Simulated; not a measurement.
# Si2F8, r2SCAN: a self-consistent calculation at fixed positions

Program: an electronic-structure code (development build), plane waves with its own PAW datasets. The cell is strained, with displaced atoms. It was generated, and needn't be a real material.

## Input

Lengths are in Å, energies in eV and positions fractional. Keys for the starting density, mixing and convergence are left out.

```yaml
crystal:
  lattice:
    - [-5.22395, 0.013618, 5.34244]
    - [2.603193, -2.538709, 2.655629]
    - [2.671271, 2.688483, 2.737326]
  atoms:
    - { symbol: Si, position: [0.998738, 0.002467, 0.989252] }
    - { symbol: Si, position: [0.494951, 0.473891, 0.504105] }
    - { symbol: F, position: [0.010037, 0.020861, 0.329942] }
    - { symbol: F, position: [0.50243, 0.530553, 0.825517] }
    - { symbol: F, position: [0.363081, 0.682119, 0.339208] }
    - { symbol: F, position: [0.836314, 0.183092, 0.813884] }
    - { symbol: F, position: [0.168594, 0.181024, 0.803605] }
    - { symbol: F, position: [0.645745, 0.694907, 0.359752] }
    - { symbol: F, position: [0.999346, 0.672193, 0.991751] }
    - { symbol: F, position: [0.517906, 0.186641, 0.488259] }
kpoints:
  mp_grid: { grid: [3, 4, 4], shift: [0.5, 0.0, 0.0] }
magnetization:
  spin_polarized: false
scf:
  occupations: { method: fermi_dirac }
  lower_state_search: "off"
hamiltonian:
  pseudopotentials: { kind: paw }
  xc: r2scan
basis:
  ecutwfc: 500
```

## Result

- Free energy: -7763.1365 eV per cell, -776.3137 eV per atom (its zero depends on the PAW datasets)
- Energy extrapolated to zero smearing: -7763.1365 eV per cell
- Valence electrons: 64
- k-points at the start of the run: 26
- Spin: not polarised

Electrons near each atom are the smooth valence density's integral over a sphere (radii in Å: Si 1.40, F 0.96). The spheres may overlap, only waves up to 11 Å⁻¹ are summed, and the values aren't ionic charges.

| Atom | Electrons |
|---|---|
| Si 1 | 8.99 |
| Si 2 | 12.06 |
| F 3 | 6.80 |
| F 4 | 6.83 |
| F 5 | 6.99 |
| F 6 | 6.86 |
| F 7 | 6.84 |
| F 8 | 6.93 |
| F 9 | 6.89 |
| F 10 | 7.01 |

Long-wave Fourier components of the smooth valence density, as its integral over the cell times exp(-iG·r), in electrons:

| h k l | d, Å | Re | Im |
|---|---|---|---|
| 1 0 0 | 7.470 | -1.77 | 0.57 |
| 0 0 1 | 4.376 | -3.01 | 1.63 |
| 0 1 0 | 4.215 | -0.08 | 0.16 |
| 1 0 1 | 3.802 | 15.5 | 1.29 |
| 0 1 1 | 3.768 | 13.4 | -1.03 |
| 1 0 -1 | 3.751 | 16.0 | -2.75 |
| 2 0 0 | 3.735 | 18.2 | -1.87 |
| 1 1 0 | 3.687 | 14.9 | -3.55 |
| 1 -1 0 | 3.655 | 14.6 | 3.51 |
| 1 1 1 | 3.395 | -0.97 | 1.49 |
| 1 -1 -1 | 3.335 | -2.02 | -1.95 |
| 2 0 1 | 2.863 | -0.74 | -0.83 |
| 2 0 -1 | 2.820 | -0.55 | 5.34 |
| 2 1 0 | 2.809 | -2.86 | 1.42 |

This state isn't known to be the ground state.
